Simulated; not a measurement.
# Tl2Hg2, PBE0: a self-consistent calculation at fixed positions

Program: an electronic-structure code (development build), plane waves with its own PAW datasets. The cell is strained, with displaced atoms. It was generated, and needn't be a real material.

## Input

Lengths are in Å, energies in eV and positions fractional. Keys for the starting density, mixing and convergence are left out.

```yaml
crystal:
  lattice:
    - [7.415013, -0.085801, -0.104269]
    - [-0.0429, 3.748106, -0.004012]
    - [-0.052135, -0.004012, 3.753746]
  atoms:
    - { symbol: Tl, position: [0.258817, 0.454802, 0.438377] }
    - { symbol: Tl, position: [0.758178, 0.515537, 0.431488] }
    - { symbol: Hg, position: [0.004957, 0.978498, 0.023399] }
    - { symbol: Hg, position: [0.495648, 0.992681, 0.942432] }
kpoints:
  mp_grid: { grid: [2, 3, 3], shift: [0, 0, 0] }
magnetization:
  spin_polarized: false
scf:
  occupations: { method: fermi_dirac }
hamiltonian:
  pseudopotentials: { kind: paw }
  xc: pbe0
basis:
  ecutwfc: 420
```

## Result

The hybrid ran on the mesh above. Its free energy and density were then corrected to a 3×5×5 mesh, by adding the change that a PBE run showed between the two meshes.

- Free energy: -50516.7478 eV per cell, -12629.1869 eV per atom (its zero depends on the PAW datasets)
- Valence electrons: 66
- k-points at the start of the run: 10
- Spin: not polarised

Electrons near each atom are the smooth valence density's integral over a sphere (radii in Å: Tl 1.40, Hg 1.40). The spheres may overlap, only waves up to 11 Å⁻¹ are summed, and the values aren't ionic charges.

| Atom | Electrons |
|---|---|
| Tl 1 | 11.25 |
| Tl 2 | 11.24 |
| Hg 3 | 18.57 |
| Hg 4 | 18.55 |

Long-wave Fourier components of the smooth valence density, as its integral over the cell times exp(-iG·r), in electrons:

| h k l | d, Å | Re | Im |
|---|---|---|---|
| 1 0 0 | 7.411 | -0.05 | -1.07 |
| 0 0 1 | 3.753 | 12.6 | -3.68 |
| 0 1 0 | 3.747 | 12.6 | 1.10 |
| 2 0 0 | 3.706 | 12.3 | 1.67 |
| 1 0 -1 | 3.386 | 0.40 | 6.25 |
| 1 -1 0 | 3.376 | 2.75 | -2.45 |
| 1 1 0 | 3.313 | -2.91 | 0.30 |
| 1 0 1 | 3.311 | 1.13 | -7.41 |
| 2 0 -1 | 2.674 | 32.4 | -8.38 |
| 2 -1 0 | 2.666 | 33.8 | -4.44 |
| 0 1 -1 | 2.655 | 32.4 | -3.96 |
| 0 1 1 | 2.648 | 31.6 | 9.92 |
| 2 1 0 | 2.605 | 33.3 | 1.75 |
| 2 0 1 | 2.601 | 31.8 | 5.61 |

This state isn't known to be the ground state.
